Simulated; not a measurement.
# SeRb2S6, a composed functional: a self-consistent calculation at fixed positions

Program: an electronic-structure code (development build), plane waves with its own PAW datasets. The cell is a known structure type with other elements put in, at an estimated volume. It was generated, and needn't be a real material.

## Input

Lengths are in Å, energies in eV and positions fractional. Keys for the starting density, mixing and convergence are left out.

```yaml
crystal:
  lattice:
    - [0.0, 4.79883, 4.79883]
    - [4.79883, 0.0, 4.79883]
    - [4.79883, 4.79883, 0.0]
  atoms:
    - { symbol: Se, position: [0.0, 0.0, 0.0] }
    - { symbol: Rb, position: [0.25, 0.25, 0.25] }
    - { symbol: Rb, position: [0.75, 0.75, 0.75] }
    - { symbol: S, position: [0.76, 0.24, 0.24] }
    - { symbol: S, position: [0.24, 0.76, 0.24] }
    - { symbol: S, position: [0.24, 0.76, 0.76] }
    - { symbol: S, position: [0.76, 0.24, 0.76] }
    - { symbol: S, position: [0.24, 0.24, 0.76] }
    - { symbol: S, position: [0.76, 0.76, 0.24] }
kpoints:
  mp_grid: { grid: [3, 3, 3], shift: [0.0, 0.0, 0.0] }
magnetization:
  spin_polarized: false
scf:
  occupations: { method: fermi_dirac, width: 0.0113 }
  lower_state_search: "off"
hamiltonian:
  pseudopotentials: { kind: paw }
  xc: { exchange: rpbe, correlation: lyp }
basis:
  ecutwfc: 420
```

## Result

- Free energy: -17459.7485 eV per cell, -1939.9721 eV per atom (its zero depends on the PAW datasets)
- Energy extrapolated to zero smearing: -17459.7450 eV per cell
- Valence electrons: 70
- k-points at the start of the run: 4
- Spin: not polarised

Electrons near each atom are the smooth valence density's integral over a sphere (radii in Å: Se 1.40, Rb 1.40, S 1.32). The spheres may overlap, only waves up to 11 Å⁻¹ are summed, and the values aren't ionic charges.

| Atom | Electrons |
|---|---|
| Se 1 | 15.53 |
| Rb 2 | 7.50 |
| Rb 3 | 7.50 |
| S 4 | 5.15 |
| S 5 | 5.15 |
| S 6 | 5.15 |
| S 7 | 5.15 |
| S 8 | 5.15 |
| S 9 | 5.15 |

Long-wave Fourier components of the smooth valence density, as its integral over the cell times exp(-iG·r), in electrons:

| h k l | d, Å | Re | Im |
|---|---|---|---|
| 0 0 1 | 5.541 | 15.7 | 0.00 |
| 0 1 0 | 5.541 | 15.7 | 0.00 |
| 1 0 0 | 5.541 | 15.7 | 0.00 |
| 1 1 1 | 5.541 | 15.7 | 0.00 |
| 0 1 1 | 4.799 | 9.19 | 0.00 |
| 1 0 1 | 4.799 | 9.19 | 0.00 |
| 1 1 0 | 4.799 | 9.19 | 0.00 |
| 0 1 -1 | 3.393 | 14.8 | 0.00 |
| 1 0 -1 | 3.393 | 14.8 | 0.00 |
| 1 1 2 | 3.393 | 14.8 | 0.00 |
| 1 2 1 | 3.393 | 14.8 | 0.00 |
| 1 -1 0 | 3.393 | 14.8 | 0.00 |
| 2 1 1 | 3.393 | 14.8 | 0.00 |
| 1 1 -1 | 2.894 | 10.2 | 0.00 |

This state isn't known to be the ground state.
